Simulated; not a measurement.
# Au4Si4Ce2, PBE: a self-consistent calculation at fixed positions

Program: an electronic-structure code (development build), plane waves with its own PAW datasets. The cell matches entry 1510380 of the Crystallography Open Database, at 1.047 times its volume per atom.

## Input

Lengths are in Å, energies in eV and positions fractional. Keys for the starting density, mixing and convergence are left out.

```yaml
crystal:
  lattice:
    - [0.0, 4.36663109, 0.0]
    - [2.18331554, -2.18331554, 5.18431462]
    - [-4.36663109, 0.0, 10.36862923]
  atoms:
    - { symbol: Au, position: [0.125, 0.25, 0.625] }
    - { symbol: Au, position: [0.625, 0.25, 0.125] }
    - { symbol: Au, position: [0.375, 0.75, 0.875] }
    - { symbol: Au, position: [0.875, 0.75, 0.375] }
    - { symbol: Si, position: [0.19385, 0.3877, 0.19385] }
    - { symbol: Si, position: [0.69385, 0.3877, 0.69385] }
    - { symbol: Si, position: [0.30615, 0.6123, 0.30615] }
    - { symbol: Si, position: [0.80615, 0.6123, 0.80615] }
    - { symbol: Ce, position: [0.0, 0.0, 0.0] }
    - { symbol: Ce, position: [0.5, 0.0, 0.5] }
kpoints:
  mp_grid: { grid: [5, 5, 3], shift: [0.0, 0.0, 0.0] }
magnetization:
  spin_polarized: true
scf:
  occupations: { method: fermi_dirac }
hamiltonian:
  pseudopotentials: { kind: paw }
  xc: pbe
basis:
  ecutwfc: 420
```

## Result

- Free energy: -68297.8397 eV per cell, -6829.7840 eV per atom (its zero depends on the PAW datasets)
- Energy extrapolated to zero smearing: -68297.6231 eV per cell
- Valence electrons: 116
- k-points at the start of the run: 24
- Spin: collinear
- Total spin moment of the cell: about 1.6 μB

Electrons near each atom are the smooth valence density's integral over a sphere (radii in Å: Au 1.40, Si 1.40, Ce 1.40). The spheres may overlap, only waves up to 11 Å⁻¹ are summed, and the values aren't ionic charges. The spin moments are the program's own, from other spheres that don't overlap.

| Atom | Electrons | Spin moment, μB |
|---|---|---|
| Au 1 | 17.96 | 0.00 |
| Au 2 | 17.96 | 0.00 |
| Au 3 | 17.96 | 0.00 |
| Au 4 | 17.96 | 0.00 |
| Si 5 | 3.48 | -0.01 |
| Si 6 | 3.48 | -0.01 |
| Si 7 | 3.48 | -0.01 |
| Si 8 | 3.48 | -0.01 |
| Ce 9 | 9.26 | 0.76 |
| Ce 10 | 9.26 | 0.76 |

Long-wave Fourier components of the smooth valence density, as its integral over the cell times exp(-iG·r), in electrons:

| h k l | d, Å | Re | Im |
|---|---|---|---|
| 0 1 2 | 5.184 | -45.3 | 0.00 |
| 1 0 1 | 4.024 | 7.48 | 0.00 |
| 1 -1 -1 | 4.024 | 7.48 | 0.00 |
| 0 1 0 | 4.024 | 7.47 | 0.00 |
| 0 0 2 | 4.024 | 7.47 | 0.00 |
| 1 0 -1 | 3.088 | -34.0 | 0.00 |
| 1 -1 1 | 3.088 | -34.0 | 0.00 |
| 1 1 3 | 2.710 | 8.95 | 0.00 |
| 1 -2 -3 | 2.710 | 8.95 | 0.00 |
| 0 2 2 | 2.710 | 8.94 | 0.00 |
| 0 1 4 | 2.710 | 8.95 | 0.00 |
| 1 1 1 | 2.653 | 49.1 | 0.00 |
| 1 -2 -1 | 2.653 | 49.1 | 0.00 |
| 1 0 3 | 2.653 | 49.1 | 0.00 |

This state isn't known to be the ground state. An open f shell has many self-consistent states, and a run often ends in a higher one.
